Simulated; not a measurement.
# Se4As4, r2SCAN: a self-consistent calculation at fixed positions

Program: an electronic-structure code (development build), plane waves with its own PAW datasets. The cell is a known structure type with other elements put in, then strained and with its atoms displaced. It was generated, and needn't be a real material.

## Input

Lengths are in Å, energies in eV and positions fractional. Keys for the starting density, mixing and convergence are left out.

```yaml
crystal:
  lattice:
    - [11.24304, -0.172982, 0.053903]
    - [-0.062644, 4.082825, -0.081205]
    - [0.020779, -0.086438, 4.387999]
  atoms:
    - { symbol: Se, position: [0.106925, 0.193884, 0.09884] }
    - { symbol: Se, position: [0.37257, 0.766269, 0.614513] }
    - { symbol: Se, position: [0.614141, 0.258668, 0.376133] }
    - { symbol: Se, position: [0.882386, 0.744744, 0.906125] }
    - { symbol: As, position: [0.860549, 0.24458, 0.448961] }
    - { symbol: As, position: [0.647985, 0.705263, 0.010095] }
    - { symbol: As, position: [0.348179, 0.227494, 0.023753] }
    - { symbol: As, position: [0.141613, 0.674105, 0.565626] }
kpoints:
  mp_grid: { grid: [2, 5, 4], shift: [0.5, 0.0, 0.5] }
magnetization:
  spin_polarized: false
scf:
  occupations: { method: fermi_dirac }
  lower_state_search: "off"
hamiltonian:
  pseudopotentials: { kind: paw }
  xc: r2scan
basis:
  ecutwfc: 500
```

## Result

- Free energy: -41367.7374 eV per cell, -5170.9672 eV per atom (its zero depends on the PAW datasets)
- Energy extrapolated to zero smearing: -41367.6421 eV per cell
- Valence electrons: 124
- k-points at the start of the run: 20
- Spin: not polarised

Electrons near each atom are the smooth valence density's integral over a sphere (radii in Å: Se 1.40, As 1.40). The spheres may overlap, only waves up to 11 Å⁻¹ are summed, and the values aren't ionic charges.

| Atom | Electrons |
|---|---|
| Se 1 | 14.76 |
| Se 2 | 14.83 |
| Se 3 | 14.84 |
| Se 4 | 14.77 |
| As 5 | 13.61 |
| As 6 | 13.73 |
| As 7 | 13.67 |
| As 8 | 13.63 |

Long-wave Fourier components of the smooth valence density, as its integral over the cell times exp(-iG·r), in electrons:

| h k l | d, Å | Re | Im |
|---|---|---|---|
| 1 0 0 | 11.239 | 2.49 | -0.48 |
| 2 0 0 | 5.619 | -7.12 | 0.33 |
| 0 0 1 | 4.385 | 3.83 | -2.44 |
| 1 0 1 | 4.097 | 9.94 | 3.66 |
| 0 1 0 | 4.079 | -2.02 | -0.94 |
| 1 0 -1 | 4.073 | -6.40 | -1.08 |
| 1 -1 0 | 3.872 | 0.59 | -3.65 |
| 1 1 0 | 3.797 | 0.59 | -3.92 |
| 3 0 0 | 3.746 | 4.56 | 1.85 |
| 2 0 1 | 3.472 | -21.1 | -2.65 |
| 2 0 -1 | 3.443 | 20.1 | 1.06 |
| 2 -1 0 | 3.350 | 7.54 | 9.68 |
| 2 1 0 | 3.254 | -3.50 | 4.10 |
| 0 1 -1 | 3.047 | 39.3 | 4.86 |

This state isn't known to be the ground state.
